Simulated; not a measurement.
# ZrS2K, PBE: a self-consistent calculation at fixed positions

Program: an electronic-structure code (development build), plane waves with its own PAW datasets. The cell is a known structure type with other elements put in, then strained and with its atoms displaced. It was generated, and needn't be a real material.

## Input

Lengths are in Å, energies in eV and positions fractional. Keys for the starting density, mixing and convergence are left out.

```yaml
crystal:
  lattice:
    - [1.696505, 3.014674, 0.004199]
    - [-1.787095, 3.066977, 0.008298]
    - [0.021612, -2.012104, 7.683891]
  atoms:
    - { symbol: Zr, position: [0.998758, 0.034934, 0.98839] }
    - { symbol: S, position: [0.608485, 0.639657, 0.826322] }
    - { symbol: K, position: [0.835167, 0.838982, 0.495323] }
    - { symbol: S, position: [0.404451, 0.411115, 0.197494] }
kpoints:
  mp_grid: { grid: [6, 6, 3], shift: [0.0, 0.0, 0.0] }
magnetization:
  spin_polarized: false
scf:
  occupations: { method: fermi_dirac }
  lower_state_search: "off"
hamiltonian:
  pseudopotentials: { kind: paw }
  xc: pbe
basis:
  ecutwfc: 420
```

## Result

- Free energy: -7530.6555 eV per cell, -1882.6639 eV per atom (its zero depends on the PAW datasets)
- Energy extrapolated to zero smearing: -7530.6144 eV per cell
- Valence electrons: 33
- k-points at the start of the run: 56
- Spin: not polarised

Electrons near each atom are the smooth valence density's integral over a sphere (radii in Å: Zr 1.40, S 1.32, K 1.40). The spheres may overlap, only waves up to 11 Å⁻¹ are summed, and the values aren't ionic charges.

| Atom | Electrons |
|---|---|
| Zr 1 | 10.45 |
| S 2 | 5.76 |
| K 3 | 7.90 |
| S 4 | 5.50 |

Long-wave Fourier components of the smooth valence density, as its integral over the cell times exp(-iG·r), in electrons:

| h k l | d, Å | Re | Im |
|---|---|---|---|
| 0 0 1 | 7.688 | 6.80 | 0.18 |
| 0 0 2 | 3.844 | 8.26 | 2.25 |
| 0 1 0 | 3.037 | 4.49 | 3.71 |
| 1 1 -1 | 3.012 | 3.51 | -5.75 |
| 1 0 0 | 2.959 | 4.17 | 4.55 |
| 0 1 -1 | 2.956 | 4.48 | -6.01 |
| 1 1 0 | 2.942 | 4.52 | 2.98 |
| 1 0 -1 | 2.888 | 4.26 | -4.48 |
| 0 1 1 | 2.708 | -0.99 | -3.82 |
| 1 1 -2 | 2.685 | -0.66 | 2.52 |
| 1 0 1 | 2.650 | -0.69 | -3.10 |
| 0 0 3 | 2.563 | -3.00 | 1.50 |
| 0 1 -2 | 2.546 | 10.7 | 1.75 |
| 1 1 1 | 2.543 | 10.3 | -5.42 |

This state isn't known to be the ground state.
